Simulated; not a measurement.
# S2NaCr, r2SCAN0: a self-consistent calculation at fixed positions

Program: an electronic-structure code (development build), plane waves with its own PAW datasets. The cell matches entry 1539842 of the Crystallography Open Database, at 1.012 times its volume per atom.

## Input

Lengths are in Å, energies in eV and positions fractional. Keys for the starting density, mixing and convergence are left out.

```yaml
crystal:
  lattice:
    - [1.76223925, 1.01742958, 6.55023827]
    - [-1.76223925, 1.01742958, 6.55023827]
    - [0.0, -2.03485917, 6.55023827]
  atoms:
    - { symbol: S, position: [0.264, 0.264, 0.264] }
    - { symbol: S, position: [0.736, 0.736, 0.736] }
    - { symbol: Na, position: [0.5, 0.5, 0.5] }
    - { symbol: Cr, position: [0.0, 0.0, 0.0], spin: 3.0 }
kpoints:
  mp_grid: { grid: [4, 4, 4], shift: [0, 0, 0] }
magnetization:
  spin_polarized: true
scf:
  occupations: { method: fermi_dirac }
hamiltonian:
  pseudopotentials: { kind: paw }
  xc: r2scan0
basis:
  ecutwfc: 500
```

## Result

The hybrid ran on the mesh above. Its free energy and density were then corrected to a 6×6×6 mesh, by adding the change that an r2SCAN run showed between the two meshes.

- Free energy: -6685.9936 eV per cell, -1671.4984 eV per atom (its zero depends on the PAW datasets)
- Valence electrons: 35
- k-points at the start of the run: 13
- Spin: collinear
- Total spin moment of the cell: about 3.0 μB

Electrons near each atom are the smooth valence density's integral over a sphere (radii in Å: S 1.32, Na 1.40, Cr 1.40). The spheres may overlap, only waves up to 11 Å⁻¹ are summed, and the values aren't ionic charges. The spin moments are the program's own, from other spheres that don't overlap.

| Atom | Electrons | Spin moment, μB |
|---|---|---|
| S 1 | 5.48 | -0.09 |
| S 2 | 5.48 | -0.09 |
| Na 3 | 8.34 | 0.00 |
| Cr 4 | 13.20 | 2.91 |

Long-wave Fourier components of the smooth valence density, as its integral over the cell times exp(-iG·r), in electrons:

| h k l | d, Å | Re | Im |
|---|---|---|---|
| 1 1 1 | 6.550 | 7.04 | 0.00 |
| 2 2 2 | 3.275 | 11.3 | 0.00 |
| 0 0 1 | 3.016 | 2.17 | 0.00 |
| 0 1 0 | 3.016 | 2.17 | 0.00 |
| 1 0 0 | 3.016 | 2.17 | 0.00 |
| 1 1 0 | 2.915 | 10.7 | 0.00 |
| 0 1 1 | 2.915 | 10.7 | 0.00 |
| 1 0 1 | 2.915 | 10.7 | 0.00 |
| 1 2 1 | 2.593 | 18.3 | 0.00 |
| 2 1 1 | 2.593 | 18.3 | 0.00 |
| 1 1 2 | 2.593 | 18.3 | 0.00 |
| 2 2 1 | 2.411 | 0.49 | 0.00 |
| 2 1 2 | 2.411 | 0.49 | 0.00 |
| 1 2 2 | 2.411 | 0.49 | 0.00 |

This state isn't known to be the ground state. A hybrid can settle in a wrong state on a partly filled d or f shell, so these values are doubtful.
